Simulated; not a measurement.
# C3OCl6, r2SCANh: a self-consistent calculation at fixed positions

Program: an electronic-structure code (development build), plane waves with its own PAW datasets. The system is an isolated atom, molecule or cluster in a periodic box.

## Input

Lengths are in Å, energies in eV and positions fractional. Keys for the starting density, mixing and convergence are left out.

```yaml
crystal:
  lattice:
    - [13.610242, 0.0, 0.0]
    - [0.0, 14.489187, 0.0]
    - [0.0, 0.0, 15.926465]
  atoms:
    - { symbol: C, position: [0.434314358, 0.535240662, 0.525093494] }
    - { symbol: O, position: [0.455302216, 0.528501332, 0.438662292] }
    - { symbol: C, position: [0.556541744, 0.525582522, 0.422905402] }
    - { symbol: C, position: [0.404567373, 0.46397361, 0.569210742] }
    - { symbol: Cl, position: [0.444818935, 0.646956702, 0.574657214] }
    - { symbol: Cl, position: [0.62415728, 0.459842815, 0.497833915] }
    - { symbol: Cl, position: [0.571464286, 0.469596326, 0.321183025] }
    - { symbol: Cl, position: [0.606867164, 0.637674391, 0.414784029] }
    - { symbol: Cl, position: [0.392637866, 0.353043298, 0.518592957] }
    - { symbol: Cl, position: [0.37584272, 0.470934995, 0.678816975] }
kpoints:
  mp_grid: { grid: [1, 1, 1], shift: [0, 0, 0] }
magnetization:
  spin_polarized: false
scf:
  occupations: { method: methfessel_paxton, width: 0.0179 }
hamiltonian:
  pseudopotentials: { kind: paw }
  xc: r2scanh
basis:
  ecutwfc: 500
```

## Result

- Free energy: -7822.8300 eV per cell, -782.2830 eV per atom (its zero depends on the PAW datasets)
- Valence electrons: 60
- k-points at the start of the run: 1
- Spin: not polarised

Electrons near each atom are the smooth valence density's integral over a sphere (radii in Å: C 1.06, O 0.95, Cl 1.28). The spheres may overlap, only waves up to 11 Å⁻¹ are summed, and the values aren't ionic charges.

| Atom | Electrons |
|---|---|
| C 1 | 4.66 |
| O 2 | 5.98 |
| C 3 | 4.41 |
| C 4 | 4.34 |
| Cl 5 | 6.29 |
| Cl 6 | 6.35 |
| Cl 7 | 6.30 |
| Cl 8 | 6.36 |
| Cl 9 | 6.27 |
| Cl 10 | 6.28 |

Long-wave Fourier components of the smooth valence density, as the integral over the cell of the density times exp(-iG·r), in electrons:

| h k l | d, Å | Re | Im |
|---|---|---|---|
| 0 0 1 | 15.927 | -47.8 | -1.51 |
| 0 1 0 | 14.489 | -49.7 | 2.61 |
| 1 0 0 | 13.610 | -48.6 | -3.41 |
| 0 1 1 | 10.718 | 40.5 | -0.83 |
| 0 1 -1 | 10.718 | 37.2 | -4.42 |
| 1 0 1 | 10.347 | 50.4 | 4.80 |
| 1 0 -1 | 10.347 | 27.3 | 0.14 |
| 1 1 0 | 9.920 | 36.5 | -0.95 |
| 1 -1 0 | 9.920 | 44.1 | 5.50 |
| 1 1 1 | 8.420 | -39.0 | -0.31 |
| 1 1 -1 | 8.420 | -17.9 | 3.91 |
| 1 -1 1 | 8.420 | -43.9 | -7.66 |
| 1 -1 -1 | 8.420 | -26.0 | -1.25 |
| 0 0 2 | 7.963 | 23.2 | 2.21 |

This state isn't known to be the ground state.
